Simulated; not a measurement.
# MnCs2F6, PBE +U: a self-consistent calculation at fixed positions

Program: an electronic-structure code (development build), plane waves with its own PAW datasets. The cell is a known structure type with other elements put in, at an estimated volume. It was generated, and needn't be a real material.

## Input

Lengths are in Å, energies in eV and positions fractional. Keys for the starting density, mixing and convergence are left out.

```yaml
crystal:
  lattice:
    - [0.0, 4.45974394, 4.45974394]
    - [4.45974394, 0.0, 4.45974394]
    - [4.45974394, 4.45974394, 0.0]
  atoms:
    - { symbol: Mn, position: [0.0, 0.0, 0.0], spin: 3.0 }
    - { symbol: Cs, position: [0.25, 0.25, 0.25] }
    - { symbol: Cs, position: [0.75, 0.75, 0.75] }
    - { symbol: F, position: [0.796794625, 0.203205375, 0.203205375] }
    - { symbol: F, position: [0.203205375, 0.796794625, 0.796794625] }
    - { symbol: F, position: [0.203205375, 0.796794625, 0.203205375] }
    - { symbol: F, position: [0.796794625, 0.203205375, 0.796794625] }
    - { symbol: F, position: [0.203205375, 0.203205375, 0.796794625] }
    - { symbol: F, position: [0.796794625, 0.796794625, 0.203205375] }
kpoints:
  mp_grid: { grid: [4, 4, 4], shift: [0.0, 0.0, 0.0] }
magnetization:
  spin_polarized: true
scf:
  occupations: { method: fermi_dirac, width: 0.0775 }
hamiltonian:
  pseudopotentials: { kind: paw }
  xc: pbe
  hubbard:
    projectors: all-electron-ortho-atomic
    sites: [{ species: Mn, l: d, u_eff: 6.56 }]
basis:
  ecutwfc: 420
```

## Result

- Free energy: -20094.2764 eV per cell, -2232.6974 eV per atom (its zero depends on the PAW datasets)
- Energy extrapolated to zero smearing: -20094.2764 eV per cell
- Valence electrons: 75
- k-points at the start of the run: 8
- Spin: collinear
- Total spin moment of the cell: about 3.0 μB

Electrons near each atom are the smooth valence density's integral over a sphere (radii in Å: Mn 1.40, Cs 1.40, F 0.96). The spheres may overlap, only waves up to 11 Å⁻¹ are summed, and the values aren't ionic charges. The spin moments are the program's own, from other spheres that don't overlap.

| Atom | Electrons | Spin moment, μB |
|---|---|---|
| Mn 1 | 16.48 | 2.65 |
| Cs 2 | 6.69 | 0.00 |
| Cs 3 | 6.69 | 0.00 |
| F 4 | 6.72 | -0.02 |
| F 5 | 6.72 | -0.02 |
| F 6 | 6.72 | -0.02 |
| F 7 | 6.72 | -0.02 |
| F 8 | 6.72 | -0.02 |
| F 9 | 6.72 | -0.02 |

Eigenvalues of the Hubbard occupation matrices (spin up; spin down):

- Mn 1 3d: 0.46 0.46 0.99 0.99 0.99; 0.10 0.10 0.10 0.28 0.28

Long-wave Fourier components of the smooth valence density, as its integral over the cell times exp(-iG·r), in electrons:

| h k l | d, Å | Re | Im |
|---|---|---|---|
| 0 0 1 | 5.150 | 23.9 | 0.00 |
| 0 1 0 | 5.150 | 23.9 | 0.00 |
| 1 0 0 | 5.150 | 23.9 | 0.00 |
| 1 1 1 | 5.150 | 23.9 | 0.00 |
| 0 1 1 | 4.460 | 16.3 | 0.00 |
| 1 0 1 | 4.460 | 16.3 | 0.00 |
| 1 1 0 | 4.460 | 16.3 | 0.00 |
| 1 2 1 | 3.154 | 9.44 | 0.00 |
| 2 1 1 | 3.154 | 9.44 | 0.00 |
| 0 1 -1 | 3.154 | 9.44 | 0.00 |
| 1 0 -1 | 3.154 | 9.44 | 0.00 |
| 1 1 2 | 3.154 | 9.44 | 0.00 |
| 1 -1 0 | 3.154 | 9.44 | 0.00 |
| 0 1 2 | 2.689 | 7.37 | 0.00 |

This state isn't known to be the ground state.
